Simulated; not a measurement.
# InPd2Er, a composed functional: a self-consistent calculation at fixed positions

Program: an electronic-structure code (development build), plane waves with its own PAW datasets. The cell is strained, with displaced atoms. It was generated, and needn't be a real material.

## Input

Lengths are in Å, energies in eV and positions fractional. Keys for the starting density, mixing and convergence are left out.

```yaml
crystal:
  lattice:
    - [0.076651, 3.461141, 3.455166]
    - [3.382088, 0.029365, 3.502452]
    - [3.312953, 3.439292, 0.0985]
  atoms:
    - { symbol: In, position: [0.008884, 0.042655, 0.95683] }
    - { symbol: Pd, position: [0.2712, 0.270046, 0.213102] }
    - { symbol: Pd, position: [0.784019, 0.730044, 0.726002] }
    - { symbol: Er, position: [0.545679, 0.506727, 0.469541] }
kpoints:
  mp_grid: { grid: [5, 5, 5], shift: [0.5, 0.5, 0.0] }
magnetization:
  spin_polarized: false
scf:
  occupations: { method: fermi_dirac, width: 0.0322 }
  lower_state_search: standard
hamiltonian:
  pseudopotentials: { kind: paw }
  xc: { exchange: r2scan, correlation: pbesol }
basis:
  ecutwfc: 500
```

## Result

- Free energy: -31719.4121 eV per cell, -7929.8530 eV per atom (its zero depends on the PAW datasets)
- Energy extrapolated to zero smearing: -31719.3666 eV per cell
- Valence electrons: 71
- k-points at the start of the run: 63
- Spin: not polarised

Electrons near each atom are the smooth valence density's integral over a sphere (radii in Å: In 1.40, Pd 1.40, Er 1.40). The spheres may overlap, only waves up to 11 Å⁻¹ are summed, and the values aren't ionic charges.

| Atom | Electrons |
|---|---|
| In 1 | 11.53 |
| Pd 2 | 17.35 |
| Pd 3 | 17.35 |
| Er 4 | 20.06 |

Long-wave Fourier components of the smooth valence density, as its integral over the cell times exp(-iG·r), in electrons:

| h k l | d, Å | Re | Im |
|---|---|---|---|
| 1 1 1 | 3.993 | -6.21 | 1.87 |
| 0 1 0 | 3.949 | -11.4 | -1.74 |
| 1 0 0 | 3.872 | -5.79 | 4.03 |
| 0 0 1 | 3.841 | -6.47 | -0.52 |
| 1 0 1 | 3.435 | -1.82 | -0.15 |
| 1 1 0 | 3.427 | -2.43 | -3.34 |
| 0 1 1 | 3.307 | -1.19 | -2.46 |
| 2 1 1 | 2.444 | 36.5 | -8.79 |
| 1 2 1 | 2.433 | 36.9 | -3.81 |
| 0 1 -1 | 2.408 | 35.5 | -9.49 |
| 1 1 2 | 2.385 | 36.3 | 5.83 |
| 1 -1 0 | 2.380 | 35.8 | -4.90 |
| 1 0 -1 | 2.330 | 33.1 | -13.9 |
| 2 2 1 | 2.095 | -6.98 | 3.32 |

This state isn't known to be the ground state.
